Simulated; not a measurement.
# Ag2P8, a composed functional: a self-consistent calculation at fixed positions

Program: an electronic-structure code (development build), plane waves with its own PAW datasets. The cell is a known structure type with other elements put in, at an estimated volume. It was generated, and needn't be a real material.

## Input

Lengths are in Å, energies in eV and positions fractional. Keys for the starting density, mixing and convergence are left out.

```yaml
crystal:
  lattice:
    - [5.413219, 0.0, 0.0]
    - [2.706609, -5.674557, 0.0]
    - [2.090218, 0.0, -5.549176]
  atoms:
    - { symbol: Ag, position: [0.06241, 0.87518, 0.75] }
    - { symbol: Ag, position: [0.93759, 0.12482, 0.25] }
    - { symbol: P, position: [0.36236, 0.82282, 0.32203] }
    - { symbol: P, position: [0.81482, 0.82282, 0.17797] }
    - { symbol: P, position: [0.63764, 0.17718, 0.67797] }
    - { symbol: P, position: [0.18518, 0.17718, 0.82203] }
    - { symbol: P, position: [0.49503, 0.5577, 0.81004] }
    - { symbol: P, position: [0.94727, 0.5577, 0.68996] }
    - { symbol: P, position: [0.50497, 0.4423, 0.18996] }
    - { symbol: P, position: [0.05273, 0.4423, 0.31004] }
kpoints:
  mp_grid: { grid: [3, 2, 2], shift: [0, 0, 0] }
magnetization:
  spin_polarized: false
scf:
  occupations: { method: fermi_dirac }
hamiltonian:
  pseudopotentials: { kind: paw }
  xc: { exchange: pbe, correlation: pbe, exx: { coeff: 0.311 } }
basis:
  ecutwfc: 420
```

## Result

The hybrid ran on the mesh above. Its free energy and density were then corrected to a 4×3×3 mesh, by adding the change that a PBE run showed between the two meshes.

- Free energy: -21235.5259 eV per cell, -2123.5526 eV per atom (its zero depends on the PAW datasets)
- Valence electrons: 78
- k-points at the start of the run: 8
- Spin: not polarised

Electrons near each atom are the smooth valence density's integral over a sphere (radii in Å: Ag 1.40, P 1.39). The spheres may overlap, only waves up to 11 Å⁻¹ are summed, and the values aren't ionic charges.

| Atom | Electrons |
|---|---|
| Ag 1 | 18.59 |
| Ag 2 | 18.59 |
| P 3 | 4.66 |
| P 4 | 4.65 |
| P 5 | 4.66 |
| P 6 | 4.65 |
| P 7 | 4.69 |
| P 8 | 4.69 |
| P 9 | 4.69 |
| P 10 | 4.69 |

Long-wave Fourier components of the smooth valence density, as its integral over the cell times exp(-iG·r), in electrons:

| h k l | d, Å | Re | Im |
|---|---|---|---|
| 0 1 0 | 5.675 | 16.5 | 0.00 |
| 1 0 0 | 4.626 | 27.2 | 0.00 |
| 1 1 0 | 4.626 | 27.2 | 0.00 |
| 1 0 1 | 4.298 | 9.50 | 0.00 |
| 1 1 1 | 4.298 | -9.50 | 0.00 |
| 0 1 1 | 3.967 | -15.6 | 0.00 |
| 0 1 -1 | 3.967 | 15.6 | 0.00 |
| 1 0 -1 | 3.097 | -10.3 | 0.00 |
| 1 1 -1 | 3.097 | 10.3 | 0.00 |
| 1 2 0 | 3.031 | 10.4 | 0.00 |
| 1 -1 0 | 3.031 | 10.4 | 0.00 |
| 1 2 1 | 2.933 | -29.6 | 0.00 |
| 1 -1 1 | 2.933 | 29.6 | 0.00 |
| 0 2 0 | 2.837 | 0.74 | 0.00 |

This state isn't known to be the ground state.
